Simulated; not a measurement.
# U2N2Sb, PBE: a self-consistent calculation at fixed positions

Program: an electronic-structure code (development build), plane waves with its own PAW datasets. The cell matches entry 1539546 of the Crystallography Open Database, at 1.011 times its volume per atom.

## Input

Lengths are in Å, energies in eV and positions fractional. Keys for the starting density, mixing and convergence are left out.

```yaml
crystal:
  lattice:
    - [0.0, 3.906711, 0.0]
    - [3.906711, 0.0, 0.0]
    - [1.953355, 1.953355, -6.182038]
  atoms:
    - { symbol: U, position: [0.344, 0.344, 0.312] }
    - { symbol: U, position: [0.656, 0.656, 0.688] }
    - { symbol: "N", position: [0.75, 0.25, 0.5] }
    - { symbol: "N", position: [0.25, 0.75, 0.5] }
    - { symbol: Sb, position: [0.0, 0.0, 0.0] }
kpoints:
  mp_grid: { grid: [5, 5, 3], shift: [0.5, 0.5, 0.5] }
magnetization:
  spin_polarized: false
scf:
  occupations: { method: fermi_dirac }
  lower_state_search: "off"
hamiltonian:
  pseudopotentials: { kind: paw }
  xc: pbe
basis:
  ecutwfc: 420
```

## Result

- Free energy: -35439.2822 eV per cell, -7087.8564 eV per atom (its zero depends on the PAW datasets)
- Energy extrapolated to zero smearing: -35439.0340 eV per cell
- Valence electrons: 53
- k-points at the start of the run: 24
- Spin: not polarised

Electrons near each atom are the smooth valence density's integral over a sphere (radii in Å: U 1.40, N 1.02, Sb 1.40). The spheres may overlap, only waves up to 11 Å⁻¹ are summed, and the values aren't ionic charges.

| Atom | Electrons |
|---|---|
| U 1 | 11.05 |
| U 2 | 11.05 |
| N 3 | 5.01 |
| N 4 | 5.01 |
| Sb 5 | 13.18 |

Long-wave Fourier components of the smooth valence density, as the integral over the cell of the density times exp(-iG·r), in electrons:

| h k l | d, Å | Re | Im |
|---|---|---|---|
| 0 0 1 | 6.182 | -4.53 | 0.00 |
| 0 1 0 | 3.725 | 2.26 | 0.00 |
| 1 0 0 | 3.725 | 2.26 | 0.00 |
| 0 1 1 | 3.725 | 2.26 | 0.00 |
| 1 0 1 | 3.725 | 2.26 | 0.00 |
| 0 0 2 | 3.091 | 8.09 | 0.00 |
| 0 1 -1 | 2.835 | 18.1 | 0.00 |
| 1 0 -1 | 2.835 | 18.1 | 0.00 |
| 0 1 2 | 2.835 | 18.1 | 0.00 |
| 1 0 2 | 2.835 | 18.1 | 0.00 |
| 1 1 1 | 2.763 | 11.2 | 0.00 |
| 1 -1 0 | 2.763 | 11.2 | 0.00 |
| 1 1 0 | 2.522 | 10.4 | 0.00 |
| 1 1 2 | 2.522 | 10.4 | 0.00 |

This state isn't known to be the ground state.
